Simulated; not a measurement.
# Ag2Se8V2Mn4, r2SCAN: a self-consistent calculation at fixed positions

Program: an electronic-structure code (development build), plane waves with its own PAW datasets. The cell is a known structure type with other elements put in, at an estimated volume. It was generated, and needn't be a real material.

## Input

Lengths are in Å, energies in eV and positions fractional. Keys for the starting density, mixing and convergence are left out.

```yaml
crystal:
  lattice:
    - [-5.442939, 0.0, 0.0]
    - [2.721469, 0.0, 10.526326]
    - [2.721469, 6.061786, 0.0]
  atoms:
    - { symbol: Ag, position: [0.625, 0.25, 0.25] }
    - { symbol: Ag, position: [0.375, 0.75, 0.75] }
    - { symbol: Se, position: [0.752, 0.1296, 0.042] }
    - { symbol: Se, position: [0.3776, 0.1296, 0.458] }
    - { symbol: Se, position: [0.0804, 0.3704, 0.458] }
    - { symbol: Se, position: [0.29, 0.3704, 0.042] }
    - { symbol: Se, position: [0.248, 0.8704, 0.958] }
    - { symbol: Se, position: [0.6224, 0.8704, 0.542] }
    - { symbol: Se, position: [0.9196, 0.6296, 0.542] }
    - { symbol: Se, position: [0.71, 0.6296, 0.958] }
    - { symbol: V, position: [0.125, 0.25, 0.25] }
    - { symbol: V, position: [0.875, 0.75, 0.75] }
    - { symbol: Mn, position: [0.057, 0.114, 0.75] }
    - { symbol: Mn, position: [0.693, 0.386, 0.75] }
    - { symbol: Mn, position: [0.943, 0.886, 0.25] }
    - { symbol: Mn, position: [0.307, 0.614, 0.25] }
kpoints:
  mp_grid: { grid: [4, 2, 3], shift: [0.0, 0.5, 0.5] }
magnetization:
  spin_polarized: false
scf:
  occupations: { method: fermi_dirac, width: 0.1053 }
  lower_state_search: "off"
hamiltonian:
  pseudopotentials: { kind: paw }
  xc: r2scan
basis:
  ecutwfc: 500
```

## Result

- Free energy: -80465.3287 eV per cell, -5029.0830 eV per atom (its zero depends on the PAW datasets)
- Energy extrapolated to zero smearing: -80465.1112 eV per cell
- Valence electrons: 252
- k-points at the start of the run: 12
- Spin: not polarised

Electrons near each atom are the smooth valence density's integral over a sphere (radii in Å: Ag 1.40, Se 1.40, V 1.40, Mn 1.40). The spheres may overlap, only waves up to 11 Å⁻¹ are summed, and the values aren't ionic charges.

| Atom | Electrons |
|---|---|
| Ag 1 | 18.55 |
| Ag 2 | 18.55 |
| Se 3 | 15.35 |
| Se 4 | 15.35 |
| Se 5 | 15.35 |
| Se 6 | 15.35 |
| Se 7 | 15.35 |
| Se 8 | 15.35 |
| Se 9 | 15.35 |
| Se 10 | 15.35 |
| V 11 | 13.61 |
| V 12 | 13.61 |
| Mn 13 | 13.72 |
| Mn 14 | 13.72 |
| Mn 15 | 13.72 |
| Mn 16 | 13.72 |

Long-wave Fourier components of the smooth valence density, as its integral over the cell times exp(-iG·r), in electrons:

| h k l | d, Å | Re | Im |
|---|---|---|---|
| 0 2 0 | 5.263 | -53.9 | 0.00 |
| 0 1 1 | 5.253 | -41.7 | 0.00 |
| 0 1 -1 | 5.253 | 41.7 | 0.00 |
| 1 0 0 | 4.833 | 5.31 | 0.00 |
| 1 0 -1 | 4.833 | 5.31 | 0.00 |
| 1 -1 0 | 4.833 | 5.31 | 0.00 |
| 1 -1 -1 | 4.833 | -5.31 | 0.00 |
| 1 1 0 | 4.053 | -5.27 | 0.00 |
| 1 1 -1 | 4.053 | 5.27 | 0.00 |
| 1 -2 0 | 4.053 | -5.27 | 0.00 |
| 1 -2 -1 | 4.053 | -5.27 | 0.00 |
| 1 2 0 | 3.211 | 20.5 | 0.00 |
| 1 2 -1 | 3.211 | 20.5 | 0.00 |
| 1 -3 0 | 3.211 | 20.5 | 0.00 |

This state isn't known to be the ground state.
